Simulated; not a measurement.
# K2, PBE: a self-consistent calculation at fixed positions

Program: an electronic-structure code (development build), plane waves with its own PAW datasets. The system is an isolated atom, molecule or cluster in a periodic box.

## Input

Lengths are in Å, energies in eV and positions fractional. Keys for the starting density, mixing and convergence are left out.

```yaml
crystal:
  lattice:
    - [10.450117, 0.0, 0.0]
    - [0.0, 12.9405, 0.0]
    - [0.0, 0.0, 15.356902]
  atoms:
    - { symbol: K, position: [0.655689, 0.723723, 0.632655] }
    - { symbol: K, position: [0.569813, 0.635997, 0.3362] }
kpoints:
  mp_grid: { grid: [1, 1, 1], shift: [0.0, 0.0, 0.0] }
magnetization:
  spin_polarized: false
scf:
  occupations: { method: fermi_dirac }
  lower_state_search: "off"
hamiltonian:
  pseudopotentials: { kind: paw }
  xc: pbe
basis:
  ecutwfc: 420
```

## Result

- Free energy: -3074.3490 eV per cell, -1537.1745 eV per atom (its zero depends on the PAW datasets)
- Energy extrapolated to zero smearing: -3074.3240 eV per cell
- Valence electrons: 18
- k-points at the start of the run: 1
- Spin: not polarised

Electrons near each atom are the smooth valence density's integral over a sphere (radii in Å: K 1.40). The spheres may overlap, only waves up to 11 Å⁻¹ are summed, and the values aren't ionic charges.

| Atom | Electrons |
|---|---|
| K 1 | 7.79 |
| K 2 | 7.79 |

Long-wave Fourier components of the smooth valence density, as its integral over the cell times exp(-iG·r), in electrons:

| h k l | d, Å | Re | Im |
|---|---|---|---|
| 0 0 1 | 15.357 | -10.5 | -1.03 |
| 0 1 0 | 12.941 | -7.02 | 14.9 |
| 1 0 0 | 10.450 | -12.2 | 10.4 |
| 0 1 1 | 9.896 | 3.14 | -5.26 |
| 0 1 -1 | 9.896 | 4.42 | -12.4 |
| 1 0 1 | 8.639 | 4.94 | -3.45 |
| 1 0 -1 | 8.639 | 8.84 | -9.21 |
| 1 1 0 | 8.130 | -3.61 | -13.2 |
| 1 -1 0 | 8.130 | 14.5 | 6.52 |
| 0 0 2 | 7.678 | -4.07 | -0.81 |
| 1 1 1 | 7.185 | 0.28 | 1.65 |
| 1 1 -1 | 7.185 | 5.13 | 13.4 |
| 1 -1 1 | 7.185 | -8.16 | -4.67 |
| 1 -1 -1 | 7.185 | -8.78 | -2.95 |

This state isn't known to be the ground state.
